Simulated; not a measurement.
# Sn2S4Si, a composed functional: a self-consistent calculation at fixed positions

Program: an electronic-structure code (development build), plane waves with its own PAW datasets. The cell is a crystal's, with a point defect. It was generated, and needn't be a real material.

## Input

Lengths are in Å, energies in eV and positions fractional. Keys for the starting density, mixing and convergence are left out.

```yaml
crystal:
  lattice:
    - [5.555916, 3.236131, -0.034702]
    - [-1.817962, 3.177224, -0.005462]
    - [3.66619, 0.008521, 5.150038]
  atoms:
    - { symbol: Sn, position: [0.987055, 0.955126, 0.972824] }
    - { symbol: Sn, position: [0.482506, 0.493625, 0.005305] }
    - { symbol: S, position: [0.325828, 0.374139, 0.703655] }
    - { symbol: S, position: [0.808059, 0.806974, 0.69517] }
    - { symbol: S, position: [0.204538, 0.161148, 0.280358] }
    - { symbol: S, position: [0.711155, 0.587964, 0.283013] }
    - { symbol: Si, position: [0.72005, 0.247266, 0.524139] }
kpoints:
  mp_grid: { grid: [4, 5, 4], shift: [0.5, 0.5, 0.0] }
magnetization:
  spin_polarized: false
scf:
  occupations: { method: gaussian, width: 0.0321 }
  lower_state_search: "off"
hamiltonian:
  pseudopotentials: { kind: paw }
  xc: { exchange: r2scan, correlation: pbesol }
basis:
  ecutwfc: 500
```

## Result

- Free energy: -16369.0073 eV per cell, -2338.4296 eV per atom (its zero depends on the PAW datasets)
- Energy extrapolated to zero smearing: -16369.0063 eV per cell
- Valence electrons: 56
- k-points at the start of the run: 40
- Spin: not polarised

Electrons near each atom are the smooth valence density's integral over a sphere (radii in Å: Sn 1.40, S 1.32, Si 1.40). The spheres may overlap, only waves up to 11 Å⁻¹ are summed, and the values aren't ionic charges.

| Atom | Electrons |
|---|---|
| Sn 1 | 12.36 |
| Sn 2 | 12.47 |
| S 3 | 5.61 |
| S 4 | 5.68 |
| S 5 | 5.46 |
| S 6 | 5.65 |
| Si 7 | 4.02 |

Long-wave Fourier components of the smooth valence density, as the integral over the cell of the density times exp(-iG·r), in electrons:

| h k l | d, Å | Re | Im |
|---|---|---|---|
| 1 0 0 | 5.485 | -0.78 | 2.50 |
| 1 0 1 | 5.432 | -0.32 | -1.74 |
| 0 0 1 | 5.164 | 15.1 | 1.59 |
| 0 1 -1 | 3.453 | 1.93 | 1.68 |
| 0 1 0 | 3.447 | -2.49 | 0.36 |
| 2 0 1 | 3.215 | 13.0 | 5.10 |
| 1 1 0 | 3.192 | 11.7 | 4.26 |
| 1 -1 1 | 3.171 | 11.9 | 0.98 |
| 1 0 -1 | 3.049 | 0.50 | -2.56 |
| 1 0 2 | 3.022 | -0.19 | 4.10 |
| 2 0 0 | 2.743 | 7.07 | 3.64 |
| 1 1 -1 | 2.725 | 22.2 | 2.22 |
| 2 0 2 | 2.716 | 21.8 | 4.30 |
| 1 -1 0 | 2.705 | 21.9 | -2.67 |

This state isn't known to be the ground state.
